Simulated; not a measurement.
# Cu2Tb2Si2, PBE: a self-consistent calculation at fixed positions

Program: an electronic-structure code (development build), plane waves with its own PAW datasets. The cell is a known structure type with other elements put in, at an estimated volume. It was generated, and needn't be a real material.

## Input

Lengths are in Å, energies in eV and positions fractional. Keys for the starting density, mixing and convergence are left out.

```yaml
crystal:
  lattice:
    - [4.099026, 0.0, 0.0]
    - [-2.049513, 3.549863, 0.0]
    - [0.0, 0.0, 7.361838]
  atoms:
    - { symbol: Cu, position: [0.3333, 0.6667, 0.25] }
    - { symbol: Cu, position: [0.6666, 0.3333, 0.75] }
    - { symbol: Tb, position: [0.0, 0.0, 0.0] }
    - { symbol: Tb, position: [0.0, 0.0, 0.5] }
    - { symbol: Si, position: [0.3333, 0.6667, 0.75] }
    - { symbol: Si, position: [0.6666, 0.3333, 0.25] }
kpoints:
  mp_grid: { grid: [5, 5, 3], shift: [0.0, 0.0, 0.0] }
magnetization:
  spin_polarized: false
scf:
  occupations: { method: fermi_dirac }
  lower_state_search: "off"
hamiltonian:
  pseudopotentials: { kind: paw }
  xc: pbe
basis:
  ecutwfc: 420
```

## Result

- Free energy: -34402.7752 eV per cell, -5733.7959 eV per atom (its zero depends on the PAW datasets)
- Energy extrapolated to zero smearing: -34401.9696 eV per cell
- Valence electrons: 84
- k-points at the start of the run: 18
- Spin: not polarised

Electrons near each atom are the smooth valence density's integral over a sphere (radii in Å: Cu 1.40, Tb 1.40, Si 1.40). The spheres may overlap, only waves up to 11 Å⁻¹ are summed, and the values aren't ionic charges.

| Atom | Electrons |
|---|---|
| Cu 1 | 18.83 |
| Cu 2 | 18.83 |
| Tb 3 | 16.92 |
| Tb 4 | 16.92 |
| Si 5 | 3.54 |
| Si 6 | 3.54 |

Long-wave Fourier components of the smooth valence density, as its integral over the cell times exp(-iG·r), in electrons:

| h k l | d, Å | Re | Im |
|---|---|---|---|
| 0 0 2 | 3.681 | -8.34 | 0.00 |
| 0 1 0 | 3.550 | 8.88 | 0.00 |
| 1 0 0 | 3.550 | 8.87 | -0.01 |
| 1 -1 0 | 3.550 | 8.87 | -0.01 |
| 0 1 1 | 3.197 | 23.6 | 0.00 |
| 0 1 -1 | 3.197 | -23.6 | 0.00 |
| 1 0 1 | 3.197 | -23.6 | -0.01 |
| 1 0 -1 | 3.197 | 23.6 | 0.01 |
| 1 -1 1 | 3.197 | 23.6 | 0.01 |
| 1 -1 -1 | 3.197 | -23.6 | -0.01 |
| 0 1 2 | 2.555 | 34.2 | 0.00 |
| 0 1 -2 | 2.555 | 34.2 | 0.00 |
| 1 0 2 | 2.555 | 34.2 | 0.00 |
| 1 0 -2 | 2.555 | 34.2 | 0.00 |

This state isn't known to be the ground state.
